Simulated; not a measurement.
# Ir2Ba2O6, PBE +U: a self-consistent calculation at fixed positions

Program: an electronic-structure code (development build), plane waves with its own PAW datasets. The cell matches entry 2002425 of the Crystallography Open Database, at 1.015 times its volume per atom.

## Input

Lengths are in Å, energies in eV and positions fractional. Keys for the starting density, mixing and convergence are left out.

```yaml
crystal:
  lattice:
    - [4.12137498, 4.12137498, 0.0]
    - [4.12137498, -4.12137498, 0.0]
    - [0.0, 0.0, 4.12137498]
  atoms:
    - { symbol: Ir, position: [0.0, 0.0, 0.0], spin: 1.0 }
    - { symbol: Ir, position: [0.5, 0.5, 0.0], spin: 1.0 }
    - { symbol: Ba, position: [0.0, 0.5, 0.5] }
    - { symbol: Ba, position: [0.5, 0.0, 0.5] }
    - { symbol: O, position: [0.25, 0.25, 0.0] }
    - { symbol: O, position: [0.75, 0.75, 0.0] }
    - { symbol: O, position: [0.25, 0.75, 0.0] }
    - { symbol: O, position: [0.75, 0.25, 0.0] }
    - { symbol: O, position: [0.0, 0.0, 0.5] }
    - { symbol: O, position: [0.5, 0.5, 0.5] }
kpoints:
  mp_grid: { grid: [3, 3, 5], shift: [0.0, 0.0, 0.0] }
magnetization:
  spin_polarized: true
scf:
  occupations: { method: fermi_dirac }
hamiltonian:
  pseudopotentials: { kind: paw }
  xc: pbe
  hubbard:
    projectors: all-electron-ortho-atomic
    sites: [{ species: Ir, l: d, u_eff: 1.73 }]
basis:
  ecutwfc: 420
```

## Result

- Free energy: -39171.6452 eV per cell, -3917.1645 eV per atom (its zero depends on the PAW datasets)
- Energy extrapolated to zero smearing: -39171.5277 eV per cell
- Valence electrons: 90
- k-points at the start of the run: 9
- Spin: collinear
- Total spin moment of the cell: about 1.9 μB

Electrons near each atom are the smooth valence density's integral over a sphere (radii in Å: Ir 1.40, Ba 1.40, O 0.95). The spheres may overlap, only waves up to 11 Å⁻¹ are summed, and the values aren't ionic charges. The spin moments are the program's own, from other spheres that don't overlap.

| Atom | Electrons | Spin moment, μB |
|---|---|---|
| Ir 1 | 16.08 | 0.43 |
| Ir 2 | 16.08 | 0.43 |
| Ba 3 | 7.38 | 0.01 |
| Ba 4 | 7.38 | 0.01 |
| O 5 | 5.65 | 0.11 |
| O 6 | 5.65 | 0.11 |
| O 7 | 5.65 | 0.11 |
| O 8 | 5.65 | 0.11 |
| O 9 | 5.66 | 0.10 |
| O 10 | 5.66 | 0.10 |

Long-wave Fourier components of the smooth valence density, as the integral over the cell of the density times exp(-iG·r), in electrons:

| h k l | d, Å | Re | Im |
|---|---|---|---|
| 0 0 1 | 4.121 | 24.2 | 0.00 |
| 1 1 0 | 4.121 | 24.2 | 0.00 |
| 1 -1 0 | 4.121 | 24.2 | 0.00 |
| 0 2 0 | 2.914 | 16.6 | 0.00 |
| 1 1 1 | 2.914 | 16.6 | 0.00 |
| 1 1 -1 | 2.914 | 16.6 | 0.00 |
| 1 -1 1 | 2.914 | 16.6 | 0.00 |
| 1 -1 -1 | 2.914 | 16.6 | 0.00 |
| 2 0 0 | 2.914 | 16.6 | 0.00 |
| 0 2 1 | 2.380 | -11.1 | 0.00 |
| 0 2 -1 | 2.380 | -11.1 | 0.00 |
| 2 0 1 | 2.380 | -11.1 | 0.00 |
| 2 0 -1 | 2.380 | -11.1 | 0.00 |
| 0 0 2 | 2.061 | 32.8 | 0.00 |

This state isn't known to be the ground state.
